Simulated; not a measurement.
# F2O2KAm, PBE: a self-consistent calculation at fixed positions

Program: an electronic-structure code (development build), plane waves with its own PAW datasets. The cell matches entry 4124620 of the Crystallography Open Database, at 1.040 times its volume per atom.

## Input

Lengths are in Å, energies in eV and positions fractional. Keys for the starting density, mixing and convergence are left out.

```yaml
crystal:
  lattice:
    - [1.329585, -4.061855, 0.0]
    - [0.0, 2.248535, -3.634634]
    - [5.539666, 4.061855, 0.0]
  atoms:
    - { symbol: F, position: [0.356, 0.644, 0.068] }
    - { symbol: F, position: [0.644, 0.356, 0.932] }
    - { symbol: O, position: [0.102, 0.898, 0.306] }
    - { symbol: O, position: [0.898, 0.102, 0.694] }
    - { symbol: K, position: [0.5, 0.5, 0.5] }
    - { symbol: Am, position: [0.0, 0.0, 0.0] }
kpoints:
  mp_grid: { grid: [5, 5, 3], shift: [0.5, 0.5, 0.5] }
magnetization:
  spin_polarized: false
scf:
  occupations: { method: fermi_dirac }
  lower_state_search: "off"
hamiltonian:
  pseudopotentials: { kind: paw }
  xc: pbe
basis:
  ecutwfc: 420
```

## Result

- Free energy: -19907.9005 eV per cell, -3317.9834 eV per atom (its zero depends on the PAW datasets)
- Energy extrapolated to zero smearing: -19907.6792 eV per cell
- Valence electrons: 52
- k-points at the start of the run: 24
- Spin: not polarised

Electrons near each atom are the smooth valence density's integral over a sphere (radii in Å: F 0.96, O 0.95, K 1.40, Am 1.40). The spheres may overlap, only waves up to 11 Å⁻¹ are summed, and the values aren't ionic charges.

| Atom | Electrons |
|---|---|
| F 1 | 6.69 |
| F 2 | 6.69 |
| O 3 | 5.60 |
| O 4 | 5.60 |
| K 5 | 7.86 |
| Am 6 | 14.67 |

Long-wave Fourier components of the smooth valence density, as the integral over the cell of the density times exp(-iG·r), in electrons:

| h k l | d, Å | Re | Im |
|---|---|---|---|
| 0 0 1 | 6.411 | 14.7 | 0.00 |
| 0 1 0 | 3.635 | 4.92 | 0.00 |
| 1 0 0 | 3.635 | 4.92 | 0.00 |
| 1 -1 -1 | 3.635 | 4.92 | 0.00 |
| 0 1 1 | 3.454 | 15.5 | 0.00 |
| 1 -1 0 | 3.454 | 15.5 | 0.00 |
| 1 0 -1 | 3.454 | 15.5 | 0.00 |
| 0 0 2 | 3.205 | 14.7 | 0.00 |
| 1 0 1 | 2.933 | -3.76 | 0.00 |
| 0 1 -1 | 2.933 | -3.76 | 0.00 |
| 1 -1 -2 | 2.933 | -3.76 | 0.00 |
| 0 1 2 | 2.667 | -3.38 | 0.00 |
| 1 -1 1 | 2.667 | -3.38 | 0.00 |
| 1 0 -2 | 2.667 | -3.38 | 0.00 |

This state isn't known to be the ground state.
